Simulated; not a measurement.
# Sn2NdNi2, r2SCAN: a self-consistent calculation at fixed positions

Program: an electronic-structure code (development build), plane waves with its own PAW datasets. The cell is a known structure type with other elements put in, at an estimated volume. It was generated, and needn't be a real material.

## Input

Lengths are in Å, energies in eV and positions fractional. Keys for the starting density, mixing and convergence are left out.

```yaml
crystal:
  lattice:
    - [0.0, 4.258504, 0.0]
    - [4.258504, 0.0, 0.0]
    - [2.129252, 2.129252, -4.910417]
  atoms:
    - { symbol: Sn, position: [0.375, 0.375, 0.25] }
    - { symbol: Sn, position: [0.625, 0.625, 0.75] }
    - { symbol: Nd, position: [0.0, 0.0, 0.0] }
    - { symbol: Ni, position: [0.75, 0.25, 0.5] }
    - { symbol: Ni, position: [0.25, 0.75, 0.5] }
kpoints:
  mp_grid: { grid: [5, 5, 4], shift: [0.5, 0.5, 0.5] }
magnetization:
  spin_polarized: false
scf:
  occupations: { method: fermi_dirac }
  lower_state_search: standard
hamiltonian:
  pseudopotentials: { kind: paw }
  xc: r2scan
basis:
  ecutwfc: 500
```

## Result

- Free energy: -31111.8460 eV per cell, -6222.3692 eV per atom (its zero depends on the PAW datasets)
- Energy extrapolated to zero smearing: -31111.6483 eV per cell
- Valence electrons: 78
- k-points at the start of the run: 50 (the crystal's symmetry wasn't imposed)
- Spin: not polarised

Electrons near each atom are the smooth valence density's integral over a sphere (radii in Å: Sn 1.40, Nd 1.40, Ni 1.38). The spheres may overlap, only waves up to 11 Å⁻¹ are summed, and the values aren't ionic charges.

| Atom | Electrons |
|---|---|
| Sn 1 | 12.82 |
| Sn 2 | 12.82 |
| Nd 3 | 11.56 |
| Ni 4 | 17.93 |
| Ni 5 | 17.93 |

Long-wave Fourier components of the smooth valence density, as its integral over the cell times exp(-iG·r), in electrons:

| h k l | d, Å | Re | Im |
|---|---|---|---|
| 0 0 1 | 4.910 | -22.1 | 0.00 |
| 0 1 0 | 3.907 | -5.44 | 0.00 |
| 0 1 1 | 3.907 | -5.44 | 0.00 |
| 1 0 0 | 3.907 | -5.44 | 0.00 |
| 1 0 1 | 3.907 | -5.44 | 0.00 |
| 1 1 1 | 3.011 | -4.53 | 0.00 |
| 1 -1 0 | 3.011 | -4.53 | 0.00 |
| 0 1 2 | 2.595 | 15.3 | 0.00 |
| 0 1 -1 | 2.595 | 15.3 | 0.00 |
| 1 0 2 | 2.595 | 15.3 | 0.00 |
| 1 0 -1 | 2.595 | 15.3 | 0.00 |
| 1 1 0 | 2.567 | 30.3 | 0.00 |
| 1 1 2 | 2.567 | 30.3 | 0.00 |
| 1 -1 1 | 2.567 | 30.3 | 0.00 |

This state isn't known to be the ground state.
